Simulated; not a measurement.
# Cs2PAgCl6, revPBE: a self-consistent calculation at fixed positions

Program: an electronic-structure code (development build), plane waves with its own PAW datasets. The cell is a known structure type with other elements put in, at an estimated volume, with no exact symmetry. It was generated, and needn't be a real material.

## Input

Lengths are in Å, energies in eV and positions fractional. Keys for the starting density, mixing and convergence are left out.

```yaml
crystal:
  lattice:
    - [-0.05510017, 5.42467006, 5.54906082]
    - [5.27777752, -0.01892427, 5.51288593]
    - [5.29571687, 5.40643452, -0.03686464]
  atoms:
    - { symbol: Cs, position: [0.246026, 0.26327, 0.243764] }
    - { symbol: Cs, position: [0.753731, 0.742603, 0.754562] }
    - { symbol: P, position: [0.993925, 0.001062, 0.006836] }
    - { symbol: Ag, position: [0.501626, 0.487425, 0.504118] }
    - { symbol: Cl, position: [0.762247, 0.244713, 0.243841] }
    - { symbol: Cl, position: [0.25612, 0.745857, 0.251857] }
    - { symbol: Cl, position: [0.242574, 0.753942, 0.755572] }
    - { symbol: Cl, position: [0.753555, 0.234294, 0.759698] }
    - { symbol: Cl, position: [0.234607, 0.2534, 0.75322] }
    - { symbol: Cl, position: [0.749983, 0.759805, 0.246404] }
kpoints:
  mp_grid: { grid: [3, 3, 3], shift: [0.0, 0.5, 0.5] }
magnetization:
  spin_polarized: false
scf:
  occupations: { method: gaussian, width: 0.048 }
  lower_state_search: "off"
hamiltonian:
  pseudopotentials: { kind: paw }
  xc: revpbe
basis:
  ecutwfc: 420
```

## Result

- Free energy: -26213.2209 eV per cell, -2621.3221 eV per atom (its zero depends on the PAW datasets)
- Energy extrapolated to zero smearing: -26213.2209 eV per cell
- Valence electrons: 84
- k-points at the start of the run: 14
- Spin: not polarised

Electrons near each atom are the smooth valence density's integral over a sphere (radii in Å: Cs 1.40, P 1.39, Ag 1.40, Cl 1.28). The spheres may overlap, only waves up to 11 Å⁻¹ are summed, and the values aren't ionic charges.

| Atom | Electrons |
|---|---|
| Cs 1 | 6.69 |
| Cs 2 | 6.69 |
| P 3 | 3.66 |
| Ag 4 | 17.80 |
| Cl 5 | 6.16 |
| Cl 6 | 6.15 |
| Cl 7 | 6.15 |
| Cl 8 | 6.14 |
| Cl 9 | 6.14 |
| Cl 10 | 6.13 |

Long-wave Fourier components of the smooth valence density, as its integral over the cell times exp(-iG·r), in electrons:

| h k l | d, Å | Re | Im |
|---|---|---|---|
| 1 0 0 | 6.309 | -11.8 | 0.27 |
| 0 0 1 | 6.280 | -11.8 | 0.29 |
| 0 1 0 | 6.253 | -13.1 | -1.28 |
| 1 1 1 | 6.223 | -12.8 | -0.77 |
| 1 1 0 | 5.549 | 19.0 | 1.63 |
| 1 0 1 | 5.425 | 19.0 | 0.51 |
| 0 1 1 | 5.314 | 18.9 | 0.64 |
| 0 1 -1 | 3.880 | 16.5 | 0.91 |
| 2 1 1 | 3.879 | 16.5 | 0.01 |
| 1 0 -1 | 3.864 | 16.5 | 0.15 |
| 1 2 1 | 3.812 | 16.2 | 2.35 |
| 1 -1 0 | 3.809 | 16.3 | 0.84 |
| 1 1 2 | 3.783 | 16.2 | 0.59 |
| 2 1 0 | 3.340 | -12.1 | -0.76 |

This state isn't known to be the ground state.
